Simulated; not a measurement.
# NiSnF6, a composed functional: a self-consistent calculation at fixed positions

Program: an electronic-structure code (development build), plane waves with its own PAW datasets. The cell is a slab in vacuum. It was generated, and needn't be a real material.

## Input

Lengths are in Å, energies in eV and positions fractional. Keys for the starting density, mixing and convergence are left out.

```yaml
crystal:
  lattice:
    - [5.300856, 0.0, 0.0]
    - [2.630484, 4.605358, 0.0]
    - [0.0, 0.0, 20.49687951]
  atoms:
    - { symbol: Ni, position: [0.218171, 0.179067, 0.58530273] }
    - { symbol: Sn, position: [0.864463, 0.898964, 0.47206308] }
    - { symbol: F, position: [0.207875, 0.599283, 0.53014201] }
    - { symbol: F, position: [0.809726, 0.2178, 0.52404497] }
    - { symbol: F, position: [0.626476, 0.819233, 0.52389363] }
    - { symbol: F, position: [0.536639, 0.163279, 0.41568249] }
    - { symbol: F, position: [0.925992, 0.546691, 0.41469727] }
    - { symbol: F, position: [0.158986, 0.930308, 0.41695892] }
kpoints:
  mp_grid: { grid: [4, 4, 1], shift: [0.5, 0.5, 0.0] }
magnetization:
  spin_polarized: false
scf:
  occupations: { method: fermi_dirac }
  lower_state_search: "off"
hamiltonian:
  pseudopotentials: { kind: paw }
  xc: { exchange: r2scan, correlation: pbe }
efield:
  axis: 3
  dipole_correction: true
basis:
  ecutwfc: 500
```

## Result

- Free energy: -16734.8726 eV per cell, -2091.8591 eV per atom (its zero depends on the PAW datasets)
- Energy extrapolated to zero smearing: -16734.6504 eV per cell
- Valence electrons: 74
- k-points at the start of the run: 8
- Spin: not polarised

Electrons near each atom are the smooth valence density's integral over a sphere (radii in Å: Ni 1.38, Sn 1.40, F 0.96). The spheres may overlap, only waves up to 11 Å⁻¹ are summed, and the values aren't ionic charges.

| Atom | Electrons |
|---|---|
| Ni 1 | 16.57 |
| Sn 2 | 12.93 |
| F 3 | 6.69 |
| F 4 | 6.77 |
| F 5 | 6.79 |
| F 6 | 6.65 |
| F 7 | 6.58 |
| F 8 | 6.64 |

Long-wave Fourier components of the smooth valence density, as the integral over the cell of the density times exp(-iG·r), in electrons:

| h k l | d, Å | Re | Im |
|---|---|---|---|
| 0 0 1 | 20.497 | -67.6 | -0.70 |
| 0 0 2 | 10.248 | 50.3 | 0.81 |
| 0 0 3 | 6.832 | -27.4 | 0.02 |
| 0 0 4 | 5.124 | 5.13 | -1.78 |
| 0 1 0 | 4.605 | 16.7 | -5.45 |
| 1 0 0 | 4.603 | 12.3 | -4.14 |
| 1 1 0 | 4.586 | -11.8 | 5.32 |
| 0 1 1 | 4.493 | -8.16 | 3.68 |
| 0 1 -1 | 4.493 | -22.2 | 3.40 |
| 1 0 1 | 4.491 | -3.13 | 0.98 |
| 1 0 -1 | 4.491 | -19.4 | 3.12 |
| 1 1 1 | 4.475 | 16.2 | -10.5 |
| 1 1 -1 | 4.475 | 2.98 | -1.63 |
| 0 1 2 | 4.201 | -0.84 | 1.73 |

This state isn't known to be the ground state. Spin polarisation was switched off, and a magnetic state may lie much lower.
